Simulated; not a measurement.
# Pb12Au4, r2SCAN: a self-consistent calculation at fixed positions

Program: an electronic-structure code (development build), plane waves with its own PAW datasets. The cell is strained, with displaced atoms. It was generated, and needn't be a real material.

## Input

Lengths are in Å, energies in eV and positions fractional. Keys for the starting density, mixing and convergence are left out.

```yaml
crystal:
  lattice:
    - [-0.017698, 0.063267, 5.746282]
    - [5.800889, -5.814759, 2.790763]
    - [5.792521, 5.788692, -2.826777]
  atoms:
    - { symbol: Pb, position: [0.40647, 0.043104, 0.350028] }
    - { symbol: Pb, position: [0.502598, 0.383075, 0.989371] }
    - { symbol: Pb, position: [0.027369, 0.000331, 0.605386] }
    - { symbol: Pb, position: [0.939762, 0.563036, 0.985717] }
    - { symbol: Pb, position: [0.848125, 0.999839, 0.191734] }
    - { symbol: Pb, position: [0.143569, 0.157959, 0.013192] }
    - { symbol: Pb, position: [0.656342, 0.020216, 0.826094] }
    - { symbol: Pb, position: [0.308127, 0.821082, 0.007707] }
    - { symbol: Au, position: [0.52728, 0.319949, 0.318998] }
    - { symbol: Au, position: [0.218656, 0.315298, 0.694854] }
    - { symbol: Au, position: [0.585562, 0.680784, 0.713357] }
    - { symbol: Au, position: [0.797875, 0.66029, 0.270366] }
    - { symbol: Pb, position: [0.019113, 0.347784, 0.352028] }
    - { symbol: Pb, position: [0.639001, 0.357584, 0.632463] }
    - { symbol: Pb, position: [0.988683, 0.656256, 0.653501] }
    - { symbol: Pb, position: [0.29547, 0.654303, 0.336699] }
kpoints:
  mp_grid: { grid: [4, 3, 3], shift: [0.0, 0.5, 0.5] }
magnetization:
  spin_polarized: false
scf:
  occupations: { method: fermi_dirac, width: 0.0153 }
  lower_state_search: "off"
hamiltonian:
  pseudopotentials: { kind: paw }
  xc: r2scan
basis:
  ecutwfc: 500
```

## Result

- Free energy: -195700.5258 eV per cell, -12231.2829 eV per atom (its zero depends on the PAW datasets)
- Energy extrapolated to zero smearing: -195700.5230 eV per cell
- Valence electrons: 244
- k-points at the start of the run: 19
- Spin: not polarised

Electrons near each atom are the smooth valence density's integral over a sphere (radii in Å: Pb 1.40, Au 1.40). The spheres may overlap, only waves up to 11 Å⁻¹ are summed, and the values aren't ionic charges.

| Atom | Electrons |
|---|---|
| Pb 1 | 12.16 |
| Pb 2 | 12.12 |
| Pb 3 | 11.99 |
| Pb 4 | 12.15 |
| Pb 5 | 12.09 |
| Pb 6 | 12.15 |
| Pb 7 | 12.07 |
| Pb 8 | 12.09 |
| Au 9 | 18.10 |
| Au 10 | 18.02 |
| Au 11 | 18.07 |
| Au 12 | 17.98 |
| Pb 13 | 12.20 |
| Pb 14 | 12.19 |
| Pb 15 | 12.18 |
| Pb 16 | 12.09 |

Long-wave Fourier components of the smooth valence density, as its integral over the cell times exp(-iG·r), in electrons:

| h k l | d, Å | Re | Im |
|---|---|---|---|
| 0 1 0 | 8.241 | -19.6 | -8.26 |
| 0 0 1 | 8.205 | -6.22 | -3.66 |
| 0 1 -1 | 5.832 | 11.7 | 8.49 |
| 0 1 1 | 5.797 | 7.63 | 3.84 |
| 1 0 0 | 5.199 | -5.86 | 3.34 |
| 1 0 -1 | 5.160 | -2.27 | -1.01 |
| 1 1 0 | 5.135 | -13.0 | 3.06 |
| 1 1 -1 | 5.109 | -7.10 | 1.25 |
| 0 2 0 | 4.120 | -12.5 | -7.85 |
| 0 0 2 | 4.102 | -34.2 | -0.07 |
| 1 -1 0 | 3.907 | 21.9 | -17.0 |
| 1 0 1 | 3.889 | 3.08 | -1.99 |
| 1 -1 -1 | 3.885 | 10.8 | -9.58 |
| 1 1 1 | 3.856 | 3.87 | -8.50 |

This state isn't known to be the ground state.
